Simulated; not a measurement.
# PdLi2O2, a composed functional: a self-consistent calculation at fixed positions

Program: an electronic-structure code (development build), plane waves with its own PAW datasets. The cell is strained, with displaced atoms. It was generated, and needn't be a real material.

## Input

Lengths are in Å, energies in eV and positions fractional. Keys for the starting density, mixing and convergence are left out.

```yaml
crystal:
  lattice:
    - [-0.008054, 2.998399, -0.0305]
    - [3.666334, -0.010126, -0.023264]
    - [1.858232, 1.542086, -4.728144]
  atoms:
    - { symbol: Pd, position: [0.008619, 0.974996, 0.998075], spin: 1.0 }
    - { symbol: Li, position: [0.303242, 0.314033, 0.438013], spin: 0.0 }
    - { symbol: Li, position: [0.743054, 0.702196, 0.497083], spin: 0.0 }
    - { symbol: O, position: [0.657531, 0.151707, 0.734449], spin: 0.0 }
    - { symbol: O, position: [0.259567, 0.833475, 0.304174], spin: 0.0 }
kpoints:
  mp_grid: { grid: [4, 3, 2], shift: [0, 0, 0] }
magnetization:
  spin_polarized: true
scf:
  occupations: { method: fermi_dirac, width: 0.0181 }
hamiltonian:
  pseudopotentials: { kind: paw }
  xc:
    exchange: pbe
    correlation: pbe
    exx: { coeff: 0.162, omega: 0.172 }
basis:
  ecutwfc: 420
```

## Result

The hybrid ran on the mesh above. Its free energy and density were then corrected to a 6×5×4 mesh, by adding the change that a PBE run showed between the two meshes.

- Free energy: -8518.8719 eV per cell, -1703.7744 eV per atom (its zero depends on the PAW datasets)
- Valence electrons: 36
- k-points at the start of the run: 14
- Spin: collinear, with every site's spin moment under 0.01 μB

Electrons near each atom are the smooth valence density's integral over a sphere (radii in Å: Pd 1.40, Li 1.40, O 0.95). The spheres may overlap, only waves up to 11 Å⁻¹ are summed, and the values aren't ionic charges.

| Atom | Electrons |
|---|---|
| Pd 1 | 17.84 |
| Li 2 | 3.79 |
| Li 3 | 5.10 |
| O 4 | 5.76 |
| O 5 | 5.84 |

Long-wave Fourier components of the smooth valence density, as the integral over the cell of the density times exp(-iG·r), in electrons:

| h k l | d, Å | Re | Im |
|---|---|---|---|
| 0 0 1 | 4.700 | 7.97 | -0.47 |
| 0 1 1 | 3.430 | 19.9 | 1.65 |
| 0 1 0 | 3.401 | 16.2 | 2.35 |
| 1 0 1 | 2.873 | 3.74 | -1.54 |
| 1 0 0 | 2.839 | 7.89 | -1.22 |
| 0 1 2 | 2.397 | 2.88 | 2.92 |
| 0 1 -1 | 2.367 | 3.81 | -0.26 |
| 0 0 2 | 2.350 | 5.68 | 3.09 |
| 1 -1 0 | 2.327 | 5.20 | -3.74 |
| 1 1 1 | 2.314 | 5.67 | -0.15 |
| 1 0 2 | 2.189 | 13.9 | 0.01 |
| 1 0 -1 | 2.144 | 15.6 | 1.58 |
| 1 1 2 | 2.096 | 3.41 | 0.31 |
| 1 -1 1 | 2.092 | 4.79 | -1.88 |

This state isn't known to be the ground state.
